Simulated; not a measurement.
# Nd4Se3O4, r2SCAN: a self-consistent calculation at fixed positions

Program: an electronic-structure code (development build), plane waves with its own PAW datasets. The cell is disordered. It was generated, and needn't be a real material.

## Input

Lengths are in Å, energies in eV and positions fractional. Keys for the starting density, mixing and convergence are left out.

```yaml
crystal:
  lattice:
    - [6.214426, 1.421271, -0.505503]
    - [-0.153758, 6.408609, -0.430923]
    - [0.796631, -0.753484, 6.203772]
  atoms:
    - { symbol: Nd, position: [0.851633, 0.751318, 0.053355] }
    - { symbol: Nd, position: [0.639838, 0.427169, 0.358327] }
    - { symbol: Nd, position: [0.365856, 0.974096, 0.373987] }
    - { symbol: Nd, position: [0.827105, 0.208318, 0.806045] }
    - { symbol: Se, position: [0.321559, 0.687269, 0.934968] }
    - { symbol: Se, position: [0.473078, 0.977786, 0.84193] }
    - { symbol: Se, position: [0.255373, 0.327352, 0.779635] }
    - { symbol: O, position: [0.068796, 0.362992, 0.115139] }
    - { symbol: O, position: [0.003235, 0.115419, 0.183812] }
    - { symbol: O, position: [0.35884, 0.258377, 0.10297] }
    - { symbol: O, position: [0.20924, 0.487728, 0.341298] }
kpoints:
  mp_grid: { grid: [3, 3, 3], shift: [0.5, 0.0, 0.5] }
magnetization:
  spin_polarized: false
scf:
  occupations: { method: fermi_dirac }
  lower_state_search: standard
hamiltonian:
  pseudopotentials: { kind: paw }
  xc: r2scan
basis:
  ecutwfc: 500
```

## Result

- Free energy: -48071.3784 eV per cell, -4370.1253 eV per atom (its zero depends on the PAW datasets)
- Energy extrapolated to zero smearing: -48070.6551 eV per cell
- Valence electrons: 128
- k-points at the start of the run: 14
- Spin: not polarised

Electrons near each atom are the smooth valence density's integral over a sphere (radii in Å: Nd 1.40, Se 1.40, O 0.95). The spheres may overlap, only waves up to 11 Å⁻¹ are summed, and the values aren't ionic charges.

| Atom | Electrons |
|---|---|
| Nd 1 | 11.51 |
| Nd 2 | 11.47 |
| Nd 3 | 11.47 |
| Nd 4 | 11.53 |
| Se 5 | 15.11 |
| Se 6 | 15.24 |
| Se 7 | 15.13 |
| O 8 | 5.44 |
| O 9 | 5.47 |
| O 10 | 5.51 |
| O 11 | 5.38 |

Long-wave Fourier components of the smooth valence density, as its integral over the cell times exp(-iG·r), in electrons:

| h k l | d, Å | Re | Im |
|---|---|---|---|
| 1 0 0 | 6.250 | -15.1 | -22.8 |
| 0 0 1 | 6.176 | 31.2 | 4.94 |
| 0 1 0 | 6.168 | 0.61 | -14.2 |
| 1 1 0 | 4.942 | -12.4 | -4.02 |
| 0 1 -1 | 4.868 | -2.95 | 1.01 |
| 1 0 1 | 4.529 | 11.7 | -15.4 |
| 1 0 -1 | 4.269 | -1.81 | 3.11 |
| 1 1 -1 | 4.085 | -0.48 | 12.5 |
| 0 1 1 | 3.990 | 7.37 | 16.3 |
| 1 -1 0 | 3.989 | -8.21 | 11.8 |
| 1 1 1 | 3.666 | -11.0 | 0.94 |
| 1 -1 1 | 3.635 | -17.1 | 3.06 |
| 2 0 0 | 3.125 | -12.8 | 24.0 |
| 1 -1 -1 | 3.125 | 13.3 | 23.6 |

This state isn't known to be the ground state.
